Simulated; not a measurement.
# Hg2Yb, r2SCAN: a self-consistent calculation at fixed positions

Program: an electronic-structure code (development build), plane waves with its own PAW datasets. The cell is strained, with displaced atoms. It was generated, and needn't be a real material.

## Input

Lengths are in Å, energies in eV and positions fractional. Keys for the starting density, mixing and convergence are left out.

```yaml
crystal:
  lattice:
    - [2.388548, 4.135318, 0.070859]
    - [-2.476316, 4.185991, 0.098723]
    - [-0.020112, 0.070672, 3.463896]
  atoms:
    - { symbol: Hg, position: [0.397936, 0.366557, 0.449579] }
    - { symbol: Hg, position: [0.642543, 0.68814, 0.562032] }
    - { symbol: Yb, position: [0.972216, 0.00276, 0.963595] }
kpoints:
  mp_grid: { grid: [4, 4, 5], shift: [0.5, 0.0, 0.0] }
magnetization:
  spin_polarized: false
scf:
  occupations: { method: fermi_dirac, width: 0.0108 }
  lower_state_search: standard
hamiltonian:
  pseudopotentials: { kind: paw }
  xc: r2scan
basis:
  ecutwfc: 500
```

## Result

- Free energy: -41462.0663 eV per cell, -13820.6888 eV per atom (its zero depends on the PAW datasets)
- Energy extrapolated to zero smearing: -41462.0653 eV per cell
- Valence electrons: 64
- k-points at the start of the run: 40
- Spin: not polarised

Electrons near each atom are the smooth valence density's integral over a sphere (radii in Å: Hg 1.40, Yb 1.40). The spheres may overlap, only waves up to 11 Å⁻¹ are summed, and the values aren't ionic charges.

| Atom | Electrons |
|---|---|
| Hg 1 | 18.86 |
| Hg 2 | 18.84 |
| Yb 3 | 22.06 |

Long-wave Fourier components of the smooth valence density, as the integral over the cell of the density times exp(-iG·r), in electrons:

| h k l | d, Å | Re | Im |
|---|---|---|---|
| 0 1 0 | 4.237 | 2.98 | 2.52 |
| 1 0 0 | 4.161 | -3.15 | 6.19 |
| 1 1 0 | 4.157 | 12.8 | 4.93 |
| 0 0 1 | 3.462 | -8.86 | 5.00 |
| 0 1 1 | 2.721 | 19.7 | 2.27 |
| 1 1 1 | 2.715 | 25.8 | 1.80 |
| 1 0 1 | 2.676 | 23.7 | 4.41 |
| 1 0 -1 | 2.647 | 35.4 | -2.69 |
| 0 1 -1 | 2.642 | 32.1 | -6.09 |
| 1 1 -1 | 2.609 | 11.9 | -0.27 |
| 1 -1 0 | 2.432 | 33.5 | 3.59 |
| 1 2 0 | 2.430 | 31.0 | -6.57 |
| 2 1 0 | 2.387 | 28.2 | -2.17 |
| 0 2 0 | 2.118 | 5.78 | 2.03 |

This state isn't known to be the ground state.
